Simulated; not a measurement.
# Pb2Ag2Br2TeO, PBE: a self-consistent calculation at fixed positions

Program: an electronic-structure code (development build), plane waves with its own PAW datasets. The cell is a crystal's, with a point defect. It was generated, and needn't be a real material.

## Input

Lengths are in Å, energies in eV and positions fractional. Keys for the starting density, mixing and convergence are left out.

```yaml
crystal:
  lattice:
    - [4.285546, -0.031016, 0.026425]
    - [-0.031016, 4.191423, -0.006806]
    - [0.073479, -0.018927, 11.551999]
  atoms:
    - { symbol: Pb, position: [0.246545, 0.246924, 0.893765] }
    - { symbol: Pb, position: [0.750099, 0.75239, 0.112071] }
    - { symbol: Ag, position: [0.245398, 0.251727, 0.34827] }
    - { symbol: Ag, position: [0.748997, 0.741969, 0.654074] }
    - { symbol: Br, position: [0.251605, 0.248119, 0.597641] }
    - { symbol: Br, position: [0.746426, 0.733255, 0.404287] }
    - { symbol: Te, position: [0.748018, 0.258992, 0.997938] }
    - { symbol: O, position: [0.250413, 0.750974, 0.999876] }
kpoints:
  mp_grid: { grid: [4, 4, 2], shift: [0.0, 0.0, 0.0] }
magnetization:
  spin_polarized: false
scf:
  occupations: { method: fermi_dirac }
  lower_state_search: "off"
hamiltonian:
  pseudopotentials: { kind: paw }
  xc: pbe
basis:
  ecutwfc: 420
```

## Result

- Free energy: -52101.0982 eV per cell, -6512.6373 eV per atom (its zero depends on the PAW datasets)
- Energy extrapolated to zero smearing: -52101.0739 eV per cell
- Valence electrons: 102
- k-points at the start of the run: 20
- Spin: not polarised

Electrons near each atom are the smooth valence density's integral over a sphere (radii in Å: Pb 1.40, Ag 1.40, Br 1.40, Te 1.40, O 0.95). The spheres may overlap, only waves up to 11 Å⁻¹ are summed, and the values aren't ionic charges.

| Atom | Electrons |
|---|---|
| Pb 1 | 12.36 |
| Pb 2 | 12.31 |
| Ag 3 | 17.77 |
| Ag 4 | 17.77 |
| Br 5 | 6.00 |
| Br 6 | 6.00 |
| Te 7 | 14.86 |
| O 8 | 5.57 |

Long-wave Fourier components of the smooth valence density, as its integral over the cell times exp(-iG·r), in electrons:

| h k l | d, Å | Re | Im |
|---|---|---|---|
| 0 0 1 | 11.551 | 9.79 | 0.05 |
| 0 0 2 | 5.776 | 16.1 | 0.32 |
| 1 0 0 | 4.285 | 0.25 | 6.73 |
| 0 1 0 | 4.191 | -1.65 | -6.66 |
| 1 0 1 | 4.034 | -7.52 | 6.08 |
| 1 0 -1 | 4.001 | 7.38 | 6.60 |
| 0 1 -1 | 3.944 | 7.69 | -6.15 |
| 0 1 1 | 3.936 | -6.74 | -6.54 |
| 0 0 3 | 3.850 | 38.1 | 0.27 |
| 1 0 2 | 3.462 | 35.5 | 5.33 |
| 1 0 -2 | 3.421 | -35.8 | 4.11 |
| 0 1 -2 | 3.397 | -36.3 | -6.57 |
| 0 1 2 | 3.387 | 35.6 | -6.29 |
| 1 -1 0 | 3.018 | 32.2 | -0.90 |

This state isn't known to be the ground state.
